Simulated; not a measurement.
# Sc2O2Cl2, a composed functional: a self-consistent calculation at fixed positions

Program: an electronic-structure code (development build), plane waves with its own PAW datasets. The cell is a known structure type with other elements put in, at an estimated volume. It was generated, and needn't be a real material.

## Input

Lengths are in Å, energies in eV and positions fractional. Keys for the starting density, mixing and convergence are left out.

```yaml
crystal:
  lattice:
    - [3.80208, 0.0, 0.0]
    - [0.0, 3.80208, 0.0]
    - [0.0, 0.0, 6.391548]
  atoms:
    - { symbol: Sc, position: [0.0, 0.5, 0.18] }
    - { symbol: Sc, position: [0.5, 0.0, 0.82] }
    - { symbol: O, position: [0.0, 0.0, 0.0] }
    - { symbol: O, position: [0.5, 0.5, 0.0] }
    - { symbol: Cl, position: [0.0, 0.5, 0.64] }
    - { symbol: Cl, position: [0.5, 0.0, 0.36] }
kpoints:
  mp_grid: { grid: [3, 3, 2], shift: [0, 0, 0] }
magnetization:
  spin_polarized: false
scf:
  occupations: { method: fermi_dirac }
hamiltonian:
  pseudopotentials: { kind: paw }
  xc: { exchange: pbe, correlation: pbe, exx: { coeff: 0.438 } }
basis:
  ecutwfc: 420
```

## Result

The hybrid ran on the mesh above. Its free energy and density were then corrected to a 5×5×3 mesh, by adding the change that a PBE run showed between the two meshes.

- Free energy: -7582.1340 eV per cell, -1263.6890 eV per atom (its zero depends on the PAW datasets)
- Valence electrons: 48
- k-points at the start of the run: 6
- Spin: not polarised

Electrons near each atom are the smooth valence density's integral over a sphere (radii in Å: Sc 1.40, O 0.95, Cl 1.28). The spheres may overlap, only waves up to 11 Å⁻¹ are summed, and the values aren't ionic charges.

| Atom | Electrons |
|---|---|
| Sc 1 | 9.29 |
| Sc 2 | 9.29 |
| O 3 | 5.75 |
| O 4 | 5.75 |
| Cl 5 | 6.30 |
| Cl 6 | 6.30 |

Long-wave Fourier components of the smooth valence density, as its integral over the cell times exp(-iG·r), in electrons:

| h k l | d, Å | Re | Im |
|---|---|---|---|
| 0 0 1 | 6.391 | 11.8 | 0.00 |
| 0 1 1 | 3.268 | 0.00 | 5.73 |
| 0 1 -1 | 3.268 | 0.00 | -5.73 |
| 1 0 1 | 3.268 | 0.00 | -5.73 |
| 1 0 -1 | 3.268 | 0.00 | 5.73 |
| 0 0 2 | 3.196 | 0.08 | 0.00 |
| 1 1 0 | 2.688 | -8.58 | 0.00 |
| 1 -1 0 | 2.688 | -8.58 | 0.00 |
| 1 1 1 | 2.478 | 6.75 | 0.00 |
| 1 1 -1 | 2.478 | 6.75 | 0.00 |
| 1 -1 1 | 2.478 | 6.75 | 0.00 |
| 1 -1 -1 | 2.478 | 6.75 | 0.00 |
| 0 1 2 | 2.446 | 0.00 | 12.8 |
| 0 1 -2 | 2.446 | 0.00 | -12.8 |

This state isn't known to be the ground state.
